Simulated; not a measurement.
# PdCl4In2, r2SCAN with spin-orbit coupling: a self-consistent calculation at fixed positions

Program: an electronic-structure code (development build), plane waves with its own PAW datasets. The cell is a known structure type with other elements put in, then strained and with its atoms displaced. It was generated, and needn't be a real material.

## Input

Lengths are in Å, energies in eV and positions fractional. Keys for the starting density, mixing and convergence are left out.

```yaml
crystal:
  lattice:
    - [7.104385, -0.031339, -0.032676]
    - [-0.031339, 7.302857, 0.059142]
    - [-0.019533, 0.035355, 4.356256]
  atoms:
    - { symbol: Pd, position: [0.997014, 0.011623, 0.994735], spin: 1, spin_axis: [-0.00448, 0.00812, 0.99996] }
    - { symbol: Cl, position: [0.230027, 0.21804, 0.997785] }
    - { symbol: Cl, position: [0.778184, 0.230411, 0.006406] }
    - { symbol: Cl, position: [0.765534, 0.77918, 0.008429] }
    - { symbol: Cl, position: [0.225208, 0.754562, 0.964192] }
    - { symbol: In, position: [0.994501, 0.491139, 0.475668] }
    - { symbol: In, position: [0.501669, 0.009557, 0.500731] }
kpoints:
  mp_grid: { grid: [3, 3, 4], shift: [0.5, 0.5, 0.5] }
magnetization:
  noncollinear: true
  spin_orbit: true
scf:
  occupations: { method: fermi_dirac }
hamiltonian:
  pseudopotentials: { kind: paw_fr }
  xc: r2scan
basis:
  ecutwfc: 500
```

## Result

- Free energy: -22521.1405 eV per cell, -3217.3058 eV per atom (its zero depends on the PAW datasets)
- Energy extrapolated to zero smearing: -22521.1396 eV per cell
- Valence electrons: 72
- k-points at the start of the run: 36
- Spin: spinor wavefunctions, with every site's spin moment under 0.01 μB

Electrons near each atom are the smooth valence density's integral over a sphere (radii in Å: Pd 1.40, Cl 1.28, In 1.40). The spheres may overlap, only waves up to 11 Å⁻¹ are summed, and the values aren't ionic charges.

| Atom | Electrons |
|---|---|
| Pd 1 | 17.38 |
| Cl 2 | 6.27 |
| Cl 3 | 6.26 |
| Cl 4 | 6.21 |
| Cl 5 | 6.16 |
| In 6 | 11.18 |
| In 7 | 11.18 |

Long-wave Fourier components of the smooth valence density, as its integral over the cell times exp(-iG·r), in electrons:

| h k l | d, Å | Re | Im |
|---|---|---|---|
| 0 1 0 | 7.302 | 19.8 | -2.40 |
| 1 0 0 | 7.104 | 19.9 | 0.80 |
| 1 -1 0 | 5.114 | -5.24 | 1.81 |
| 1 1 0 | 5.070 | -4.96 | -0.87 |
| 0 0 1 | 4.356 | 15.4 | -0.20 |
| 0 1 1 | 3.768 | 14.7 | 1.80 |
| 1 0 -1 | 3.728 | 14.3 | 0.77 |
| 0 1 -1 | 3.714 | 16.4 | -1.76 |
| 1 0 1 | 3.699 | 17.3 | -0.88 |
| 0 2 0 | 3.651 | 13.4 | -2.99 |
| 2 0 0 | 3.552 | 13.6 | 0.85 |
| 1 -1 -1 | 3.345 | 28.8 | 1.18 |
| 1 1 1 | 3.312 | 28.6 | 2.04 |
| 1 1 -1 | 3.296 | 28.7 | -2.89 |

This state isn't known to be the ground state.
